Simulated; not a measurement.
# YSn3, r2SCAN: a self-consistent calculation at fixed positions

Program: an electronic-structure code (development build), plane waves with its own PAW datasets. The cell is a known structure type with other elements put in, at an estimated volume, with no exact symmetry. It was generated, and needn't be a real material.

## Input

Lengths are in Å, energies in eV and positions fractional. Keys for the starting density, mixing and convergence are left out.

```yaml
crystal:
  lattice:
    - [4.60742012, -0.04816194, 0.00651597]
    - [-0.04816194, 4.63950373, 0.05063707]
    - [0.00651597, 0.05063707, 4.71122441]
  atoms:
    - { symbol: "Y", position: [0.942762, 0.91615, 0.990584] }
    - { symbol: Sn, position: [0.983716, 0.489619, 0.403781] }
    - { symbol: Sn, position: [0.410323, 0.911781, 0.492487] }
    - { symbol: Sn, position: [0.498528, 0.575208, 0.036359] }
kpoints:
  mp_grid: { grid: [4, 4, 4], shift: [0.0, 0.0, 0.5] }
magnetization:
  spin_polarized: false
scf:
  occupations: { method: methfessel_paxton, width: 0.0925 }
  lower_state_search: "off"
hamiltonian:
  pseudopotentials: { kind: paw }
  xc: r2scan
basis:
  ecutwfc: 500
```

## Result

- Free energy: -21974.4475 eV per cell, -5493.6119 eV per atom (its zero depends on the PAW datasets)
- Energy extrapolated to zero smearing: -21974.4468 eV per cell
- Valence electrons: 53
- k-points at the start of the run: 32
- Spin: not polarised

Electrons near each atom are the smooth valence density's integral over a sphere (radii in Å: Y 1.40, Sn 1.40). The spheres may overlap, only waves up to 11 Å⁻¹ are summed, and the values aren't ionic charges.

| Atom | Electrons |
|---|---|
| Y 1 | 9.09 |
| Sn 2 | 12.42 |
| Sn 3 | 12.40 |
| Sn 4 | 12.55 |

Long-wave Fourier components of the smooth valence density, as its integral over the cell times exp(-iG·r), in electrons:

| h k l | d, Å | Re | Im |
|---|---|---|---|
| 0 0 1 | 4.710 | -1.51 | -8.74 |
| 0 1 0 | 4.638 | -4.63 | 13.8 |
| 1 0 0 | 4.607 | -2.06 | -2.06 |
| 0 1 1 | 3.341 | -2.32 | 9.57 |
| 1 -1 0 | 3.303 | -4.12 | 2.65 |
| 1 0 1 | 3.299 | -2.84 | 3.55 |
| 1 0 -1 | 3.288 | -3.17 | 8.27 |
| 0 1 -1 | 3.269 | -3.66 | -3.89 |
| 1 1 0 | 3.235 | -1.17 | -8.75 |
| 1 -1 -1 | 2.721 | 24.0 | -0.49 |
| 1 1 1 | 2.688 | 16.5 | 10.9 |
| 1 -1 1 | 2.688 | 24.9 | 6.12 |
| 1 1 -1 | 2.645 | 20.0 | 4.84 |
| 0 0 2 | 2.355 | 18.1 | 4.12 |

This state isn't known to be the ground state.
